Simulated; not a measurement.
# Cs2Sm2Mn2Se6, LDA: a self-consistent calculation at fixed positions

Program: an electronic-structure code (development build), plane waves with its own PAW datasets. The cell is a slab in vacuum. It was generated, and needn't be a real material.

## Input

Lengths are in Å, energies in eV and positions fractional. Keys for the starting density, mixing and convergence are left out.

```yaml
crystal:
  lattice:
    - [11.787198, 0.0, 0.0]
    - [0.614041, -8.141674, 0.0]
    - [0.0, 0.0, 20.49343114]
  atoms:
    - { symbol: Cs, position: [0.777711, 0.57664, 0.47113162] }
    - { symbol: Cs, position: [0.284662, 0.580247, 0.48358951] }
    - { symbol: Sm, position: [0.039991, 0.03924, 0.48629428] }
    - { symbol: Sm, position: [0.620464, 0.088756, 0.56881751] }
    - { symbol: Mn, position: [0.745901, 0.095096, 0.42031269] }
    - { symbol: Mn, position: [0.325037, 0.022014, 0.52922349] }
    - { symbol: Se, position: [0.010318, 0.359362, 0.56570753] }
    - { symbol: Se, position: [0.498273, 0.836517, 0.52027276] }
    - { symbol: Se, position: [0.158638, 0.900846, 0.58523295] }
    - { symbol: Se, position: [0.589938, 0.301304, 0.43958694] }
    - { symbol: Se, position: [0.828195, 0.013793, 0.53107265] }
    - { symbol: Se, position: [0.248376, 0.108015, 0.41476705] }
kpoints:
  mp_grid: { grid: [2, 3, 1], shift: [0.5, 0.5, 0.0] }
magnetization:
  spin_polarized: false
scf:
  occupations: { method: fermi_dirac }
  lower_state_search: "off"
hamiltonian:
  pseudopotentials: { kind: paw }
  xc: lda
efield:
  axis: 3
  dipole_correction: true
  amplitude: -0.066
basis:
  ecutwfc: 420
```

## Result

- Free energy: -67078.3548 eV per cell, -5589.8629 eV per atom (its zero depends on the PAW datasets)
- Energy extrapolated to zero smearing: -67077.1484 eV per cell
- Valence electrons: 176
- k-points at the start of the run: 3
- Spin: not polarised

Electrons near each atom are the smooth valence density's integral over a sphere (radii in Å: Cs 1.40, Sm 1.40, Mn 1.40, Se 1.40). The spheres may overlap, only waves up to 11 Å⁻¹ are summed, and the values aren't ionic charges.

| Atom | Electrons |
|---|---|
| Cs 1 | 6.67 |
| Cs 2 | 6.66 |
| Sm 3 | 13.74 |
| Sm 4 | 13.76 |
| Mn 5 | 14.07 |
| Mn 6 | 14.09 |
| Se 7 | 14.75 |
| Se 8 | 14.98 |
| Se 9 | 14.94 |
| Se 10 | 14.89 |
| Se 11 | 15.13 |
| Se 12 | 14.83 |

Long-wave Fourier components of the smooth valence density, as its integral over the cell times exp(-iG·r), in electrons:

| h k l | d, Å | Re | Im |
|---|---|---|---|
| 0 0 1 | 20.493 | -163 | 3.99 |
| 1 0 0 | 11.754 | -0.73 | 0.18 |
| 0 0 2 | 10.247 | 127 | -7.95 |
| 1 0 1 | 10.196 | 6.29 | 7.34 |
| 1 0 -1 | 10.196 | -3.63 | -9.25 |
| 0 1 0 | 8.142 | 71.0 | -29.1 |
| 1 0 2 | 7.724 | -11.4 | -11.3 |
| 1 0 -2 | 7.724 | 5.83 | 16.7 |
| 0 1 1 | 7.566 | -76.4 | 29.9 |
| 0 1 -1 | 7.566 | -54.1 | 20.7 |
| 1 1 0 | 6.942 | 14.9 | -12.7 |
| 0 0 3 | 6.831 | -78.7 | 11.8 |
| 1 1 1 | 6.575 | -8.52 | 9.17 |
| 1 1 -1 | 6.575 | -18.6 | 15.5 |

This state isn't known to be the ground state.
